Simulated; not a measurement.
# SF5, r2SCAN: a self-consistent calculation at fixed positions

Program: an electronic-structure code (development build), plane waves with its own PAW datasets. The system is an isolated atom, molecule or cluster in a periodic box.

## Input

Lengths are in Å, energies in eV and positions fractional. Keys for the starting density, mixing and convergence are left out.

```yaml
crystal:
  lattice:
    - [9.610956, 0.0, 0.0]
    - [0.0, 10.015089, 0.0]
    - [0.0, 0.0, 9.862087]
  atoms:
    - { symbol: S, position: [0.523389024, 0.509149083, 0.474879037] }
    - { symbol: F, position: [0.609243532, 0.422360297, 0.380806153] }
    - { symbol: F, position: [0.390756468, 0.562511111, 0.414277762] }
    - { symbol: F, position: [0.555372711, 0.521293514, 0.619193847] }
    - { symbol: F, position: [0.605221165, 0.625011498, 0.43317459] }
    - { symbol: F, position: [0.436437238, 0.374988502, 0.501580265] }
kpoints:
  mp_grid: { grid: [1, 1, 1], shift: [0.0, 0.0, 0.0] }
magnetization:
  spin_polarized: false
scf:
  occupations: { method: fermi_dirac }
  lower_state_search: "off"
hamiltonian:
  pseudopotentials: { kind: paw }
  xc: r2scan
basis:
  ecutwfc: 500
```

## Result

- Free energy: -4945.6744 eV per cell, -824.2791 eV per atom (its zero depends on the PAW datasets)
- Energy extrapolated to zero smearing: -4945.6051 eV per cell
- Valence electrons: 41
- k-points at the start of the run: 1
- Spin: not polarised

Electrons near each atom are the smooth valence density's integral over a sphere (radii in Å: S 1.32, F 0.96). The spheres may overlap, only waves up to 11 Å⁻¹ are summed, and the values aren't ionic charges.

| Atom | Electrons |
|---|---|
| S 1 | 11.39 |
| F 2 | 6.91 |
| F 3 | 6.91 |
| F 4 | 6.95 |
| F 5 | 6.98 |
| F 6 | 6.87 |

Long-wave Fourier components of the smooth valence density, as its integral over the cell times exp(-iG·r), in electrons:

| h k l | d, Å | Re | Im |
|---|---|---|---|
| 0 1 0 | 10.015 | -34.1 | 0.52 |
| 0 0 1 | 9.862 | -34.2 | -7.07 |
| 1 0 0 | 9.611 | -33.9 | 4.56 |
| 0 1 1 | 7.027 | 28.8 | 4.99 |
| 0 1 -1 | 7.027 | 27.6 | -5.61 |
| 1 1 0 | 6.934 | 26.7 | -3.73 |
| 1 -1 0 | 6.934 | 29.8 | -3.84 |
| 1 0 1 | 6.883 | 29.3 | 1.82 |
| 1 0 -1 | 6.883 | 27.4 | -7.57 |
| 1 1 1 | 5.673 | -22.2 | -2.46 |
| 1 1 -1 | 5.673 | -20.8 | 6.69 |
| 1 -1 1 | 5.673 | -25.2 | 0.44 |
| 1 -1 -1 | 5.673 | -25.4 | 4.77 |
| 0 2 0 | 5.008 | 18.0 | -1.26 |

This state isn't known to be the ground state.
